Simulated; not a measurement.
# Rh2YSi2, PBE: a self-consistent calculation at fixed positions

Program: an electronic-structure code (development build), plane waves with its own PAW datasets. The cell is strained, with displaced atoms. It was generated, and needn't be a real material.

## Input

Lengths are in Å, energies in eV and positions fractional. Keys for the starting density, mixing and convergence are left out.

```yaml
crystal:
  lattice:
    - [0.006786, 4.017005, -0.012742]
    - [4.080449, 0.006786, 0.01897]
    - [2.020277, 2.027573, -5.014528]
  atoms:
    - { symbol: Rh, position: [0.788066, 0.266967, 0.473399] }
    - { symbol: Rh, position: [0.244569, 0.773137, 0.525282] }
    - { symbol: "Y", position: [0.952074, 0.002974, 0.012241] }
    - { symbol: Si, position: [0.361135, 0.409819, 0.287056] }
    - { symbol: Si, position: [0.596959, 0.615864, 0.731501] }
kpoints:
  mp_grid: { grid: [5, 5, 4], shift: [0.0, 0.5, 0.5] }
magnetization:
  spin_polarized: false
scf:
  occupations: { method: fermi_dirac }
  lower_state_search: "off"
hamiltonian:
  pseudopotentials: { kind: paw }
  xc: pbe
basis:
  ecutwfc: 420
```

## Result

- Free energy: -17930.4351 eV per cell, -3586.0870 eV per atom (its zero depends on the PAW datasets)
- Energy extrapolated to zero smearing: -17930.3912 eV per cell
- Valence electrons: 53
- k-points at the start of the run: 50
- Spin: not polarised

Electrons near each atom are the smooth valence density's integral over a sphere (radii in Å: Rh 1.40, Y 1.40, Si 1.40). The spheres may overlap, only waves up to 11 Å⁻¹ are summed, and the values aren't ionic charges.

| Atom | Electrons |
|---|---|
| Rh 1 | 16.78 |
| Rh 2 | 16.80 |
| Y 3 | 8.86 |
| Si 4 | 4.21 |
| Si 5 | 4.06 |

Long-wave Fourier components of the smooth valence density, as its integral over the cell times exp(-iG·r), in electrons:

| h k l | d, Å | Re | Im |
|---|---|---|---|
| 0 0 1 | 5.017 | -21.0 | -0.70 |
| 0 1 0 | 3.792 | 4.17 | 0.06 |
| 0 1 1 | 3.768 | 0.38 | 0.17 |
| 1 0 1 | 3.737 | 5.17 | 1.27 |
| 1 0 0 | 3.721 | 7.04 | 1.26 |
| 1 1 1 | 2.867 | -13.5 | 5.65 |
| 1 -1 0 | 2.858 | -13.9 | 1.52 |
| 0 1 -1 | 2.599 | 8.01 | -0.12 |
| 1 0 2 | 2.579 | 1.93 | 1.01 |
| 0 1 2 | 2.575 | 11.6 | -1.71 |
| 1 0 -1 | 2.562 | -0.50 | 2.38 |
| 0 0 2 | 2.509 | 19.9 | -0.36 |
| 1 -1 1 | 2.495 | 21.8 | 1.41 |
| 1 1 0 | 2.492 | 21.3 | -2.92 |

This state isn't known to be the ground state.
